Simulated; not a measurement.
# FeCl2, r2SCAN: a self-consistent calculation at fixed positions

Program: an electronic-structure code (development build), plane waves with its own PAW datasets. The cell matches entry 9016726 of the Crystallography Open Database, at 0.997 times its volume per atom.

## Input

Lengths are in Å, energies in eV and positions fractional. Keys for the starting density, mixing and convergence are left out.

```yaml
crystal:
  lattice:
    - [3.585876, 0.0, 0.0]
    - [-1.792938, 3.105464, 0.0]
    - [0.0, -2.070306, 5.748321]
  atoms:
    - { symbol: Fe, position: [0.0, 0.0, 0.0] }
    - { symbol: Cl, position: [0.58673, 0.17347, 0.7602] }
    - { symbol: Cl, position: [0.41327, 0.82653, 0.2398] }
kpoints:
  mp_grid: { grid: [6, 6, 3], shift: [0.0, 0.0, 0.5] }
magnetization:
  spin_polarized: false
scf:
  occupations: { method: fermi_dirac }
  lower_state_search: "off"
hamiltonian:
  pseudopotentials: { kind: paw }
  xc: r2scan
basis:
  ecutwfc: 500
```

## Result

- Free energy: -6654.3672 eV per cell, -2218.1224 eV per atom (its zero depends on the PAW datasets)
- Energy extrapolated to zero smearing: -6654.3667 eV per cell
- Valence electrons: 30
- k-points at the start of the run: 34
- Spin: not polarised

Electrons near each atom are the smooth valence density's integral over a sphere (radii in Å: Fe 1.40, Cl 1.28). The spheres may overlap, only waves up to 11 Å⁻¹ are summed, and the values aren't ionic charges.

| Atom | Electrons |
|---|---|
| Fe 1 | 15.23 |
| Cl 2 | 6.21 |
| Cl 3 | 6.21 |

Long-wave Fourier components of the smooth valence density, as its integral over the cell times exp(-iG·r), in electrons:

| h k l | d, Å | Re | Im |
|---|---|---|---|
| 0 0 1 | 5.748 | 15.0 | 0.00 |
| 0 1 -1 | 3.056 | 5.39 | 0.00 |
| 1 0 0 | 3.056 | 5.39 | 0.00 |
| 1 -1 0 | 3.056 | 5.39 | 0.00 |
| 1 0 -1 | 2.922 | 14.3 | 0.00 |
| 1 -1 1 | 2.922 | 14.3 | 0.00 |
| 0 1 0 | 2.922 | 14.3 | 0.00 |
| 0 0 2 | 2.874 | 4.67 | 0.00 |
| 0 1 -2 | 2.520 | 7.21 | 0.00 |
| 1 0 1 | 2.520 | 7.21 | 0.00 |
| 1 -1 -1 | 2.520 | 7.21 | 0.00 |
| 1 0 -2 | 2.308 | 13.4 | 0.00 |
| 1 -1 2 | 2.308 | 13.4 | 0.00 |
| 0 1 1 | 2.308 | 13.4 | 0.00 |

This state isn't known to be the ground state.
